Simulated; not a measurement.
# NbCrF6, PBE with on-site exact exchange: a self-consistent calculation at fixed positions

Program: an electronic-structure code (development build), plane waves with its own PAW datasets. The cell is strained, with displaced atoms. It was generated, and needn't be a real material.

## Input

Lengths are in Å, energies in eV and positions fractional. Keys for the starting density, mixing and convergence are left out.

```yaml
crystal:
  lattice:
    - [0.00761, 5.667559, 0.068282]
    - [5.576625, 0.00761, 0.025098]
    - [2.77297, 2.785493, -4.293696]
  atoms:
    - { symbol: Nb, position: [0.993221, 0.98839, 0.004082] }
    - { symbol: Cr, position: [0.483799, 0.503459, 0.015348] }
    - { symbol: F, position: [0.241323, 0.237064, 0.00713] }
    - { symbol: F, position: [0.230312, 0.754464, 0.018161] }
    - { symbol: F, position: [0.776162, 0.774159, 0.980482] }
    - { symbol: F, position: [0.752957, 0.233952, 9.4e-05] }
    - { symbol: F, position: [0.214073, 0.216149, 0.57336] }
    - { symbol: F, position: [0.794869, 0.773462, 0.435323] }
kpoints:
  mp_grid: { grid: [4, 4, 4], shift: [0.0, 0.0, 0.5] }
magnetization:
  spin_polarized: true
scf:
  occupations: { method: fermi_dirac }
hamiltonian:
  pseudopotentials: { kind: paw }
  xc: pbe
  hubbard:
    projectors: all-electron-ortho-atomic
    sites:
      - { species: Cr, l: d, exx: { coeff: 0.32 } }
      - { species: Nb, l: d, exx: { coeff: 0.15 } }
basis:
  ecutwfc: 420
```

## Result

- Free energy: -12777.1951 eV per cell, -1597.1494 eV per atom (its zero depends on the PAW datasets)
- Energy extrapolated to zero smearing: -12777.1863 eV per cell
- Valence electrons: 69
- k-points at the start of the run: 32
- Spin: collinear
- Total spin moment of the cell: about 3.0 μB

Electrons near each atom are the smooth valence density's integral over a sphere (radii in Å: Nb 1.40, Cr 1.40, F 0.96). The spheres may overlap, only waves up to 11 Å⁻¹ are summed, and the values aren't ionic charges. The spin moments are the program's own, from other spheres that don't overlap.

| Atom | Electrons | Spin moment, μB |
|---|---|---|
| Nb 1 | 12.71 | -0.39 |
| Cr 2 | 12.90 | 3.13 |
| F 3 | 6.78 | -0.02 |
| F 4 | 6.83 | -0.02 |
| F 5 | 6.85 | -0.03 |
| F 6 | 6.78 | -0.02 |
| F 7 | 6.78 | 0.02 |
| F 8 | 6.77 | 0.02 |

Long-wave Fourier components of the smooth valence density, as its integral over the cell times exp(-iG·r), in electrons:

| h k l | d, Å | Re | Im |
|---|---|---|---|
| 1 0 0 | 4.798 | 3.62 | -0.90 |
| 0 1 0 | 4.710 | 2.58 | 0.90 |
| 1 0 1 | 4.693 | 0.78 | -0.07 |
| 0 1 1 | 4.673 | 3.23 | 1.67 |
| 0 0 1 | 4.339 | 33.5 | -1.20 |
| 1 1 1 | 3.980 | 31.4 | 1.32 |
| 1 -1 0 | 3.970 | 31.3 | -0.12 |
| 1 1 0 | 2.967 | 6.07 | 3.40 |
| 1 -1 -1 | 2.944 | 6.12 | 0.89 |
| 1 -1 1 | 2.914 | 5.51 | 1.44 |
| 1 1 2 | 2.900 | 5.63 | -0.26 |
| 2 0 1 | 2.833 | 4.64 | 0.72 |
| 0 2 1 | 2.788 | 4.62 | 0.06 |
| 1 0 -1 | 2.602 | -5.74 | -1.30 |

This state isn't known to be the ground state.
